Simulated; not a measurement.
# ErO4Bi2Cl, PBE +U: a self-consistent calculation at fixed positions

Program: an electronic-structure code (development build), plane waves with its own PAW datasets. The cell is strained, with displaced atoms. It was generated, and needn't be a real material.

## Input

Lengths are in Å, energies in eV and positions fractional. Keys for the starting density, mixing and convergence are left out.

```yaml
crystal:
  lattice:
    - [3.943528, 0.030443, -0.001341]
    - [0.030443, 3.852124, 0.01327]
    - [-0.003099, 0.030666, 8.938411]
  atoms:
    - { symbol: Er, position: [0.030589, 0.991717, 0.989899] }
    - { symbol: O, position: [0.486976, 0.011984, 0.844865] }
    - { symbol: O, position: [0.999926, 0.52168, 0.832292] }
    - { symbol: O, position: [0.499508, 0.992547, 0.148479] }
    - { symbol: O, position: [0.000467, 0.506997, 0.154711] }
    - { symbol: Bi, position: [0.502382, 0.493468, 0.709879] }
    - { symbol: Bi, position: [0.490618, 0.500281, 0.270699] }
    - { symbol: Cl, position: [0.973126, 0.015907, 0.489099] }
  symmetry: { detect: false, time_reversal: true }
kpoints:
  mp_grid: { grid: [5, 5, 2], shift: [0.5, 0.5, 0.0] }
magnetization:
  spin_polarized: true
scf:
  occupations: { method: fermi_dirac }
  lower_state_search: "off"
hamiltonian:
  pseudopotentials: { kind: paw }
  xc: pbe
  hubbard:
    projectors: all-electron-ortho-atomic
    sites: [{ species: Er, l: f, u_eff: 2.6 }]
basis:
  ecutwfc: 420
```

## Result

- Free energy: -40234.8219 eV per cell, -5029.3527 eV per atom (its zero depends on the PAW datasets)
- Energy extrapolated to zero smearing: -40234.8219 eV per cell
- Valence electrons: 83
- k-points at the start of the run: 26
- Spin: collinear
- Total spin moment of the cell: about 3.0 μB

Electrons near each atom are the smooth valence density's integral over a sphere (radii in Å: Er 1.40, O 0.95, Bi 1.40, Cl 1.28). The spheres may overlap, only waves up to 11 Å⁻¹ are summed, and the values aren't ionic charges. The spin moments are the program's own, from other spheres that don't overlap.

| Atom | Electrons | Spin moment, μB |
|---|---|---|
| Er 1 | 19.87 | 2.92 |
| O 2 | 5.69 | 0.01 |
| O 3 | 5.68 | 0.01 |
| O 4 | 5.70 | 0.01 |
| O 5 | 5.69 | 0.01 |
| Bi 6 | 12.68 | 0.00 |
| Bi 7 | 12.76 | 0.00 |
| Cl 8 | 6.18 | 0.00 |

Eigenvalues of the Hubbard occupation matrices (spin up; spin down):

- Er 1 4f: 1.00 1.00 1.00 1.00 1.00 1.00 1.00; 0.02 0.02 0.05 1.00 1.00 1.00 1.00

Long-wave Fourier components of the smooth valence density, as its integral over the cell times exp(-iG·r), in electrons:

| h k l | d, Å | Re | Im |
|---|---|---|---|
| 0 0 1 | 8.938 | 21.9 | 0.92 |
| 0 0 2 | 4.469 | -5.38 | -0.01 |
| 1 0 0 | 3.943 | 1.47 | -3.26 |
| 0 1 0 | 3.852 | 1.83 | 0.79 |
| 1 0 -1 | 3.609 | 14.6 | -5.03 |
| 1 0 1 | 3.607 | 14.4 | -2.97 |
| 0 1 1 | 3.546 | 16.0 | 2.60 |
| 0 1 -1 | 3.528 | 15.2 | 0.85 |
| 0 0 3 | 2.979 | 1.44 | 1.91 |
| 1 0 -2 | 2.958 | 29.7 | -5.40 |
| 1 0 2 | 2.956 | 31.2 | 2.14 |
| 0 1 2 | 2.928 | 32.4 | 4.49 |
| 0 1 -2 | 2.908 | 32.2 | -3.82 |
| 1 1 0 | 2.777 | 13.9 | -0.56 |

This state isn't known to be the ground state. An open f shell has many self-consistent states, and a run often ends in a higher one.
